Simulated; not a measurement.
# MgC, a composed functional: a self-consistent calculation at fixed positions

Program: an electronic-structure code (development build), plane waves with its own PAW datasets. The cell is a known structure type with other elements put in, then strained and with its atoms displaced. It was generated, and needn't be a real material.

## Input

Lengths are in Å, energies in eV and positions fractional. Keys for the starting density, mixing and convergence are left out.

```yaml
crystal:
  lattice:
    - [0.077909, 2.158624, 2.149145]
    - [2.095341, 0.057093, 2.169961]
    - [2.086691, 2.170789, 0.065744]
  atoms:
    - { symbol: Mg, position: [0.059673, 0.933488, 0.066944] }
    - { symbol: C, position: [0.525753, 0.566507, 0.409762] }
kpoints:
  mp_grid: { grid: [5, 5, 5], shift: [0, 0, 0] }
magnetization:
  spin_polarized: false
scf:
  occupations: { method: gaussian, width: 0.024 }
hamiltonian:
  pseudopotentials: { kind: paw }
  xc:
    exchange: pbe
    correlation: pbe
    exx: [{ coeff: 0.299, omega: 0.67 }, { coeff: 0.059 }]
basis:
  ecutwfc: 420
```

## Result

The hybrid ran on the mesh above. Its free energy and density were then corrected to a 7×7×7 mesh, by adding the change that a PBE run showed between the two meshes.

- Free energy: -2170.0054 eV per cell, -1085.0027 eV per atom (its zero depends on the PAW datasets)
- Valence electrons: 14
- k-points at the start of the run: 63
- Spin: not polarised

Electrons near each atom are the smooth valence density's integral over a sphere (radii in Å: Mg 1.40, C 1.06). The spheres may overlap, only waves up to 11 Å⁻¹ are summed, and the values aren't ionic charges.

| Atom | Electrons |
|---|---|
| Mg 1 | 10.46 |
| C 2 | 3.75 |

Long-wave Fourier components of the smooth valence density, as its integral over the cell times exp(-iG·r), in electrons:

| h k l | d, Å | Re | Im |
|---|---|---|---|
| 1 1 1 | 2.507 | 4.25 | -2.42 |
| 0 1 0 | 2.419 | 4.24 | 3.38 |
| 0 0 1 | 2.405 | 4.37 | -3.62 |
| 1 0 0 | 2.384 | 4.22 | -2.07 |
| 1 0 1 | 2.135 | 5.44 | -3.66 |
| 1 1 0 | 2.125 | 7.09 | -0.51 |
| 0 1 1 | 2.050 | 7.04 | 0.18 |
| 2 1 1 | 1.521 | 3.79 | -3.20 |
| 1 2 1 | 1.506 | 4.95 | 0.02 |
| 1 1 2 | 1.503 | 3.53 | -3.03 |
| 0 1 -1 | 1.491 | 3.27 | 2.96 |
| 1 -1 0 | 1.455 | 3.50 | -3.02 |
| 1 0 -1 | 1.446 | 4.68 | -0.08 |
| 2 1 2 | 1.306 | 1.40 | -3.69 |

This state isn't known to be the ground state.
